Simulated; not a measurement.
# TiS2Na, r2SCAN: a self-consistent calculation at fixed positions

Program: an electronic-structure code (development build), plane waves with its own PAW datasets. The cell is a known structure type with other elements put in, at an estimated volume. It was generated, and needn't be a real material.

## Input

Lengths are in Å, energies in eV and positions fractional. Keys for the starting density, mixing and convergence are left out.

```yaml
crystal:
  lattice:
    - [1.681757, 2.912887, 0.0]
    - [-1.681757, 2.912887, 0.0]
    - [0.0, -1.941921, 7.043344]
  atoms:
    - { symbol: Ti, position: [0.0, 0.0, 0.0] }
    - { symbol: S, position: [0.61, 0.61, 0.83] }
    - { symbol: Na, position: [0.83, 0.83, 0.49] }
    - { symbol: S, position: [0.4, 0.4, 0.2] }
kpoints:
  mp_grid: { grid: [6, 6, 3], shift: [0.0, 0.0, 0.0] }
magnetization:
  spin_polarized: false
scf:
  occupations: { method: gaussian, width: 0.02 }
  lower_state_search: "off"
hamiltonian:
  pseudopotentials: { kind: paw }
  xc: r2scan
basis:
  ecutwfc: 500
```

## Result

- Free energy: -5810.0385 eV per cell, -1452.5096 eV per atom (its zero depends on the PAW datasets)
- Energy extrapolated to zero smearing: -5810.0378 eV per cell
- Valence electrons: 33
- k-points at the start of the run: 34
- Spin: not polarised

Electrons near each atom are the smooth valence density's integral over a sphere (radii in Å: Ti 1.40, S 1.32, Na 1.40). The spheres may overlap, only waves up to 11 Å⁻¹ are summed, and the values aren't ionic charges.

| Atom | Electrons |
|---|---|
| Ti 1 | 11.49 |
| S 2 | 5.70 |
| Na 3 | 8.28 |
| S 4 | 5.58 |

Long-wave Fourier components of the smooth valence density, as the integral over the cell of the density times exp(-iG·r), in electrons:

| h k l | d, Å | Re | Im |
|---|---|---|---|
| 0 0 1 | 7.043 | 6.62 | -0.93 |
| 0 0 2 | 3.522 | 10.4 | 1.78 |
| 1 1 -1 | 2.886 | 6.24 | -5.90 |
| 0 1 0 | 2.886 | 6.24 | 5.90 |
| 1 0 0 | 2.886 | 6.24 | 5.90 |
| 0 1 -1 | 2.808 | 4.66 | -5.41 |
| 1 1 0 | 2.808 | 4.66 | 5.41 |
| 1 0 -1 | 2.808 | 4.66 | -5.41 |
| 0 1 1 | 2.551 | 0.38 | -5.20 |
| 1 1 -2 | 2.551 | 0.38 | 5.20 |
| 1 0 1 | 2.551 | 0.38 | -5.20 |
| 0 1 -2 | 2.398 | 12.6 | 5.38 |
| 1 0 -2 | 2.398 | 12.6 | 5.38 |
| 1 1 1 | 2.398 | 12.6 | -5.38 |

This state isn't known to be the ground state.
